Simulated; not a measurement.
# MnAs, PBE +U: a self-consistent calculation at fixed positions

Program: an electronic-structure code (development build), plane waves with its own PAW datasets. The cell is a known structure type with other elements put in, at an estimated volume. It was generated, and needn't be a real material.

## Input

Lengths are in Å, energies in eV and positions fractional. Keys for the starting density, mixing and convergence are left out.

```yaml
crystal:
  lattice:
    - [0.0, 2.62410675, 2.62410675]
    - [2.62410675, 0.0, 2.62410675]
    - [2.62410675, 2.62410675, 0.0]
  atoms:
    - { symbol: Mn, position: [0.0, 0.0, 0.0], spin: 4.5 }
    - { symbol: As, position: [0.5, 0.5, 0.5] }
kpoints:
  mp_grid: { grid: [6, 6, 6], shift: [0.0, 0.0, 0.0] }
magnetization:
  spin_polarized: true
scf:
  occupations: { method: gaussian, width: 0.0104 }
hamiltonian:
  pseudopotentials: { kind: paw }
  xc: pbe
  hubbard:
    sites: [{ species: Mn, l: d, u_eff: 5.93 }]
    projectors: all-electron-ortho-atomic
basis:
  ecutwfc: 420
```

## Result

- Free energy: -8753.1931 eV per cell, -4376.5966 eV per atom (its zero depends on the PAW datasets)
- Energy extrapolated to zero smearing: -8753.1930 eV per cell
- Valence electrons: 30
- k-points at the start of the run: 16
- Spin: collinear
- Total spin moment of the cell: about 4.0 μB

Electrons near each atom are the smooth valence density's integral over a sphere (radii in Å: Mn 1.40, As 1.40). The spheres may overlap, only waves up to 11 Å⁻¹ are summed, and the values aren't ionic charges. The spin moments are the program's own, from other spheres that don't overlap.

| Atom | Electrons | Spin moment, μB |
|---|---|---|
| Mn 1 | 14.11 | 4.30 |
| As 2 | 14.27 | -0.35 |

Eigenvalues of the Hubbard occupation matrices (spin up; spin down):

- Mn 1 3d: 0.96 0.96 0.99 0.99 0.99; 0.03 0.03 0.03 0.16 0.16

Long-wave Fourier components of the smooth valence density, as its integral over the cell times exp(-iG·r), in electrons:

| h k l | d, Å | Re | Im |
|---|---|---|---|
| 0 0 1 | 3.030 | 0.19 | 0.00 |
| 0 1 0 | 3.030 | 0.19 | 0.00 |
| 1 0 0 | 3.030 | 0.19 | 0.00 |
| 1 1 1 | 3.030 | 0.19 | 0.00 |
| 0 1 1 | 2.624 | 18.6 | 0.00 |
| 1 0 1 | 2.624 | 18.6 | 0.00 |
| 1 1 0 | 2.624 | 18.6 | 0.00 |
| 0 1 -1 | 1.855 | 13.5 | 0.00 |
| 1 0 -1 | 1.855 | 13.5 | 0.00 |
| 1 1 2 | 1.855 | 13.5 | 0.00 |
| 1 2 1 | 1.855 | 13.5 | 0.00 |
| 1 -1 0 | 1.855 | 13.5 | 0.00 |
| 2 1 1 | 1.855 | 13.5 | 0.00 |
| 1 1 -1 | 1.582 | 0.29 | 0.00 |

This state isn't known to be the ground state.
